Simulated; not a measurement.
# Os4O8Ni, a composed functional: a self-consistent calculation at fixed positions

Program: an electronic-structure code (development build), plane waves with its own PAW datasets. The cell is a crystal's, with a point defect. It was generated, and needn't be a real material.

## Input

Lengths are in Å, energies in eV and positions fractional. Keys for the starting density, mixing and convergence are left out.

```yaml
crystal:
  lattice:
    - [4.600626, 0.009242, 0.006019]
    - [0.009242, 4.580138, 0.000284]
    - [0.008517, 0.000402, 6.500963]
  atoms:
    - { symbol: Os, position: [0.98002, 0.004393, 0.02793] }
    - { symbol: Os, position: [0.986564, 0.008715, 0.501827] }
    - { symbol: Os, position: [0.470869, 0.472724, 0.236016] }
    - { symbol: Os, position: [0.55255, 0.472154, 0.746282] }
    - { symbol: O, position: [0.286128, 0.252948, 0.966724] }
    - { symbol: O, position: [0.30967, 0.244917, 0.516414] }
    - { symbol: O, position: [0.207831, 0.814119, 0.26107] }
    - { symbol: O, position: [0.205685, 0.814996, 0.739911] }
    - { symbol: O, position: [0.696709, 0.72181, 0.005125] }
    - { symbol: O, position: [0.676051, 0.665962, 0.483306] }
    - { symbol: O, position: [0.815812, 0.222894, 0.227708] }
    - { symbol: O, position: [0.865954, 0.181944, 0.775646] }
    - { symbol: Ni, position: [0.928125, 0.457061, 0.559962] }
kpoints:
  mp_grid: { grid: [4, 4, 3], shift: [0.0, 0.0, 0.0] }
magnetization:
  spin_polarized: false
scf:
  occupations: { method: cold, width: 0.0721 }
  lower_state_search: "off"
hamiltonian:
  pseudopotentials: { kind: paw }
  xc:
    exchange: { pbe: { weight: 1.0, kappa: 0.45, mu: 0.1449 } }
    correlation: lyp
basis:
  ecutwfc: 420
```

## Result

- Free energy: -55266.4084 eV per cell, -4251.2622 eV per atom (its zero depends on the PAW datasets)
- Energy extrapolated to zero smearing: -55266.4089 eV per cell
- Valence electrons: 130
- k-points at the start of the run: 26
- Spin: not polarised

Electrons near each atom are the smooth valence density's integral over a sphere (radii in Å: Os 1.40, O 0.95, Ni 1.38). The spheres may overlap, only waves up to 11 Å⁻¹ are summed, and the values aren't ionic charges.

| Atom | Electrons |
|---|---|
| Os 1 | 16.00 |
| Os 2 | 15.67 |
| Os 3 | 15.04 |
| Os 4 | 15.24 |
| O 5 | 5.74 |
| O 6 | 5.78 |
| O 7 | 5.74 |
| O 8 | 5.61 |
| O 9 | 5.73 |
| O 10 | 5.96 |
| O 11 | 5.86 |
| O 12 | 5.89 |
| Ni 13 | 20.08 |

Long-wave Fourier components of the smooth valence density, as its integral over the cell times exp(-iG·r), in electrons:

| h k l | d, Å | Re | Im |
|---|---|---|---|
| 0 0 1 | 6.501 | -14.0 | 4.94 |
| 1 0 0 | 4.601 | 16.0 | 9.31 |
| 0 1 0 | 4.580 | -11.1 | -10.4 |
| 1 0 1 | 3.760 | -16.2 | 0.84 |
| 1 0 -1 | 3.751 | -6.70 | -8.71 |
| 0 1 1 | 3.744 | 17.0 | -2.88 |
| 0 1 -1 | 3.744 | 10.7 | 8.09 |
| 1 1 0 | 3.252 | 29.9 | -13.4 |
| 0 0 2 | 3.251 | 9.56 | -13.5 |
| 1 -1 0 | 3.239 | 28.0 | -5.78 |
| 1 1 1 | 2.911 | 15.8 | 4.25 |
| 1 1 -1 | 2.906 | 1.57 | 15.6 |
| 1 -1 1 | 2.901 | 16.8 | 0.80 |
| 1 -1 -1 | 2.897 | 8.10 | 10.3 |

This state isn't known to be the ground state.
